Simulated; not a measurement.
# Ti2N2Br2, PBE: a self-consistent calculation at fixed positions

Program: an electronic-structure code (development build), plane waves with its own PAW datasets. The cell is a known structure type with other elements put in, at an estimated volume. It was generated, and needn't be a real material.

## Input

Lengths are in Å, energies in eV and positions fractional. Keys for the starting density, mixing and convergence are left out.

```yaml
crystal:
  lattice:
    - [3.8052, 0.0, 0.0]
    - [0.0, 3.503758, 0.0]
    - [0.0, 0.0, 8.569989]
  atoms:
    - { symbol: Ti, position: [0.25, 0.75, 0.1108] }
    - { symbol: Ti, position: [0.75, 0.25, 0.8892] }
    - { symbol: "N", position: [0.25, 0.25, 0.945] }
    - { symbol: "N", position: [0.75, 0.75, 0.055] }
    - { symbol: Br, position: [0.25, 0.25, 0.328] }
    - { symbol: Br, position: [0.75, 0.75, 0.672] }
kpoints:
  mp_grid: { grid: [5, 5, 2], shift: [0.5, 0.5, 0.0] }
magnetization:
  spin_polarized: false
scf:
  occupations: { method: fermi_dirac, width: 0.0156 }
  lower_state_search: "off"
hamiltonian:
  pseudopotentials: { kind: paw }
  xc: pbe
basis:
  ecutwfc: 420
```

## Result

- Free energy: -11341.1691 eV per cell, -1890.1948 eV per atom (its zero depends on the PAW datasets)
- Energy extrapolated to zero smearing: -11341.1691 eV per cell
- Valence electrons: 48
- k-points at the start of the run: 18
- Spin: not polarised

Electrons near each atom are the smooth valence density's integral over a sphere (radii in Å: Ti 1.40, N 1.02, Br 1.40). The spheres may overlap, only waves up to 11 Å⁻¹ are summed, and the values aren't ionic charges.

| Atom | Electrons |
|---|---|
| Ti 1 | 11.27 |
| Ti 2 | 11.27 |
| N 3 | 4.89 |
| N 4 | 4.89 |
| Br 5 | 6.13 |
| Br 6 | 6.13 |

Long-wave Fourier components of the smooth valence density, as its integral over the cell times exp(-iG·r), in electrons:

| h k l | d, Å | Re | Im |
|---|---|---|---|
| 0 0 1 | 8.570 | 20.1 | 0.00 |
| 0 0 2 | 4.285 | 4.65 | 0.00 |
| 1 0 1 | 3.478 | -13.9 | 0.00 |
| 1 0 -1 | 3.478 | 13.9 | 0.00 |
| 0 1 1 | 3.243 | 6.40 | 0.00 |
| 0 1 -1 | 3.243 | -6.40 | 0.00 |
| 0 0 3 | 2.857 | 1.73 | 0.00 |
| 1 0 2 | 2.845 | -5.13 | 0.00 |
| 1 0 -2 | 2.845 | 5.13 | 0.00 |
| 0 1 2 | 2.712 | 20.9 | 0.00 |
| 0 1 -2 | 2.712 | -20.9 | 0.00 |
| 1 1 0 | 2.578 | 2.56 | 0.00 |
| 1 -1 0 | 2.578 | -2.56 | 0.00 |
| 1 1 1 | 2.468 | 5.62 | 0.00 |

This state isn't known to be the ground state.
